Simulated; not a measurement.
# Pb8Ir8Ni, a composed functional: a self-consistent calculation at fixed positions

Program: an electronic-structure code (development build), plane waves with its own PAW datasets. The cell is a crystal's, with a point defect. It was generated, and needn't be a real material.

## Input

Lengths are in Å, energies in eV and positions fractional. Keys for the starting density, mixing and convergence are left out.

```yaml
crystal:
  lattice:
    - [8.128431, 0.031983, -0.152382]
    - [-4.036517, 7.129519, 0.084309]
    - [-0.106206, 0.006533, 5.730449]
  atoms:
    - { symbol: Pb, position: [0.15354, 0.346208, 0.218697] }
    - { symbol: Pb, position: [0.158454, 0.832867, 0.280057] }
    - { symbol: Pb, position: [0.643698, 0.341579, 0.24118] }
    - { symbol: Pb, position: [0.690765, 0.81859, 0.227859] }
    - { symbol: Pb, position: [0.313664, 0.151081, 0.747062] }
    - { symbol: Pb, position: [0.347076, 0.662197, 0.71025] }
    - { symbol: Pb, position: [0.823654, 0.147238, 0.781171] }
    - { symbol: Pb, position: [0.83677, 0.678749, 0.758317] }
    - { symbol: Ir, position: [0.967924, 0.973853, 0.984954] }
    - { symbol: Ir, position: [0.987353, 0.496331, 0.99447] }
    - { symbol: Ir, position: [0.483166, 0.014045, 0.007607] }
    - { symbol: Ir, position: [0.486839, 0.510894, 0.000833] }
    - { symbol: Ir, position: [0.005928, 0.010539, 0.48912] }
    - { symbol: Ir, position: [0.014481, 0.51239, 0.496925] }
    - { symbol: Ir, position: [0.498198, 0.991664, 0.477593] }
    - { symbol: Ir, position: [0.516205, 0.513889, 0.483973] }
    - { symbol: Ni, position: [0.690993, 0.829744, 0.727065] }
kpoints:
  mp_grid: { grid: [3, 3, 3], shift: [0.5, 0.0, 0.0] }
magnetization:
  spin_polarized: false
scf:
  occupations: { method: fermi_dirac }
  lower_state_search: "off"
hamiltonian:
  pseudopotentials: { kind: paw }
  xc: { exchange: rpw86, correlation: lyp }
basis:
  ecutwfc: 420
```

## Result

- Free energy: -197638.6113 eV per cell, -11625.8007 eV per atom (its zero depends on the PAW datasets)
- Energy extrapolated to zero smearing: -197638.4687 eV per cell
- Valence electrons: 266
- k-points at the start of the run: 14
- Spin: not polarised

Electrons near each atom are the smooth valence density's integral over a sphere (radii in Å: Pb 1.40, Ir 1.40, Ni 1.38). The spheres may overlap, only waves up to 11 Å⁻¹ are summed, and the values aren't ionic charges.

| Atom | Electrons |
|---|---|
| Pb 1 | 12.29 |
| Pb 2 | 12.34 |
| Pb 3 | 12.30 |
| Pb 4 | 12.46 |
| Pb 5 | 12.27 |
| Pb 6 | 12.41 |
| Pb 7 | 12.42 |
| Pb 8 | 12.70 |
| Ir 9 | 16.47 |
| Ir 10 | 16.06 |
| Ir 11 | 16.05 |
| Ir 12 | 16.22 |
| Ir 13 | 16.19 |
| Ir 14 | 16.06 |
| Ir 15 | 16.05 |
| Ir 16 | 16.22 |
| Ni 17 | 18.79 |

Long-wave Fourier components of the smooth valence density, as its integral over the cell times exp(-iG·r), in electrons:

| h k l | d, Å | Re | Im |
|---|---|---|---|
| 0 1 0 | 7.145 | 8.34 | 22.2 |
| 1 0 0 | 7.087 | -4.76 | 17.5 |
| 1 -1 0 | 7.039 | 17.0 | 12.4 |
| 0 0 1 | 5.727 | -0.13 | 12.7 |
| 1 0 -1 | 4.524 | 16.6 | 8.17 |
| 1 -1 -1 | 4.517 | 16.0 | -11.3 |
| 0 1 1 | 4.474 | -14.9 | 2.90 |
| 0 1 -1 | 4.463 | 13.0 | -18.9 |
| 1 0 1 | 4.388 | -11.9 | 3.47 |
| 1 -1 1 | 4.371 | -13.3 | 10.8 |
| 1 1 0 | 4.123 | -16.1 | 4.85 |
| 1 -2 0 | 4.095 | 15.4 | -13.4 |
| 2 -1 0 | 4.062 | -15.0 | 14.6 |
| 0 2 0 | 3.573 | 51.9 | 7.97 |

This state isn't known to be the ground state.
